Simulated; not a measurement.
# Se2Mo2, a composed functional: a self-consistent calculation at fixed positions

Program: an electronic-structure code (development build), plane waves with its own PAW datasets. The cell is a known structure type with other elements put in, at an estimated volume. It was generated, and needn't be a real material.

## Input

Lengths are in Å, energies in eV and positions fractional. Keys for the starting density, mixing and convergence are left out.

```yaml
crystal:
  lattice:
    - [1.874621, 3.246936, 0.0]
    - [-1.874621, 3.246936, 0.0]
    - [0.0, 0.0, 6.134006]
  atoms:
    - { symbol: Se, position: [0.0, 0.0, 0.0] }
    - { symbol: Se, position: [0.0, 0.0, 0.5] }
    - { symbol: Mo, position: [0.3333, 0.3334, 0.25] }
    - { symbol: Mo, position: [0.6666, 0.6667, 0.75] }
kpoints:
  mp_grid: { grid: [6, 6, 3], shift: [0.0, 0.0, 0.5] }
magnetization:
  spin_polarized: false
scf:
  occupations: { method: fermi_dirac }
  lower_state_search: "off"
hamiltonian:
  pseudopotentials: { kind: paw }
  xc: { exchange: { rpw86: 0.43, slater: 0.57 }, correlation: pbe }
basis:
  ecutwfc: 420
```

## Result

- Free energy: -20588.5247 eV per cell, -5147.1312 eV per atom (its zero depends on the PAW datasets)
- Energy extrapolated to zero smearing: -20588.4248 eV per cell
- Valence electrons: 60
- k-points at the start of the run: 26
- Spin: not polarised

Electrons near each atom are the smooth valence density's integral over a sphere (radii in Å: Se 1.40, Mo 1.40). The spheres may overlap, only waves up to 11 Å⁻¹ are summed, and the values aren't ionic charges.

| Atom | Electrons |
|---|---|
| Se 1 | 15.35 |
| Se 2 | 15.35 |
| Mo 3 | 12.56 |
| Mo 4 | 12.56 |

Long-wave Fourier components of the smooth valence density, as its integral over the cell times exp(-iG·r), in electrons:

| h k l | d, Å | Re | Im |
|---|---|---|---|
| 0 1 0 | 3.247 | 14.4 | 0.00 |
| 1 0 0 | 3.247 | 14.4 | 0.00 |
| 1 1 0 | 3.247 | 14.4 | 0.00 |
| 0 0 2 | 3.067 | 6.17 | 0.00 |
| 0 1 1 | 2.870 | -12.7 | 0.00 |
| 0 1 -1 | 2.870 | 12.7 | 0.00 |
| 1 0 1 | 2.870 | -12.7 | 0.00 |
| 1 0 -1 | 2.870 | 12.7 | 0.00 |
| 1 1 1 | 2.870 | 12.7 | 0.00 |
| 1 1 -1 | 2.870 | -12.7 | 0.00 |
| 0 1 2 | 2.230 | 22.5 | 0.00 |
| 0 1 -2 | 2.230 | 22.5 | 0.00 |
| 1 0 2 | 2.230 | 22.5 | 0.00 |
| 1 0 -2 | 2.230 | 22.5 | 0.00 |

This state isn't known to be the ground state.
